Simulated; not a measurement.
# Sc2Ni4, a composed functional +U: a self-consistent calculation at fixed positions

Program: an electronic-structure code (development build), plane waves with its own PAW datasets. The cell is strained, with displaced atoms. It was generated, and needn't be a real material.

## Input

Lengths are in Å, energies in eV and positions fractional. Keys for the starting density, mixing and convergence are left out.

```yaml
crystal:
  lattice:
    - [0.009552, 3.402878, 3.416835]
    - [3.425344, 0.011382, 3.415005]
    - [3.436967, 3.412672, -0.000242]
  atoms:
    - { symbol: Sc, position: [0.991524, 0.009609, 0.996792] }
    - { symbol: Sc, position: [0.257994, 0.256998, 0.238918] }
    - { symbol: Ni, position: [0.613538, 0.638773, 0.629175] }
    - { symbol: Ni, position: [0.129612, 0.625619, 0.630014] }
    - { symbol: Ni, position: [0.628262, 0.624172, 0.129763] }
    - { symbol: Ni, position: [0.627167, 0.115772, 0.624588] }
kpoints:
  mp_grid: { grid: [5, 5, 5], shift: [0.0, 0.0, 0.0] }
magnetization:
  spin_polarized: false
scf:
  occupations: { method: tetrahedron }
  lower_state_search: "off"
hamiltonian:
  pseudopotentials: { kind: paw }
  xc: { exchange: r2scan, correlation: pbe }
  hubbard:
    projectors: all-electron-ortho-atomic
    sites: [{ species: Ni, l: d, u_eff: 1.21 }]
basis:
  ecutwfc: 500
```

## Result

- Free energy: -27659.9009 eV per cell, -4609.9835 eV per atom (its zero depends on the PAW datasets)
- Valence electrons: 94
- k-points at the start of the run: 63
- Spin: not polarised

Electrons near each atom are the smooth valence density's integral over a sphere (radii in Å: Sc 1.40, Ni 1.38). The spheres may overlap, only waves up to 11 Å⁻¹ are summed, and the values aren't ionic charges.

| Atom | Electrons |
|---|---|
| Sc 1 | 9.69 |
| Sc 2 | 9.69 |
| Ni 3 | 18.05 |
| Ni 4 | 18.04 |
| Ni 5 | 18.04 |
| Ni 6 | 18.05 |

Eigenvalues of the Hubbard occupation matrices (for one spin):

- Ni 3 3d: 0.86 0.86 0.91 0.92 0.92
- Ni 4 3d: 0.86 0.86 0.91 0.92 0.92
- Ni 5 3d: 0.86 0.86 0.91 0.92 0.92
- Ni 6 3d: 0.86 0.86 0.91 0.92 0.92

Long-wave Fourier components of the smooth valence density, as the integral over the cell of the density times exp(-iG·r), in electrons:

| h k l | d, Å | Re | Im |
|---|---|---|---|
| 0 0 1 | 3.951 | -13.0 | 14.3 |
| 1 1 1 | 3.951 | -13.9 | -13.5 |
| 1 0 0 | 3.936 | -15.0 | 13.5 |
| 0 1 0 | 3.933 | -12.6 | 14.9 |
| 0 1 1 | 3.426 | -2.68 | -0.40 |
| 1 1 0 | 3.416 | -0.57 | 0.59 |
| 1 0 1 | 3.402 | 2.10 | 0.35 |
| 1 1 2 | 2.422 | 10.2 | 1.56 |
| 1 0 -1 | 2.420 | 10.1 | 0.40 |
| 1 2 1 | 2.418 | 10.3 | -1.63 |
| 2 1 1 | 2.411 | 10.1 | 0.31 |
| 0 1 -1 | 2.410 | 10.1 | -2.47 |
| 1 -1 0 | 2.407 | 9.94 | 3.30 |
| 0 1 2 | 2.068 | 21.5 | 16.8 |

This state isn't known to be the ground state. Spin polarisation was switched off, and a magnetic state may lie much lower.
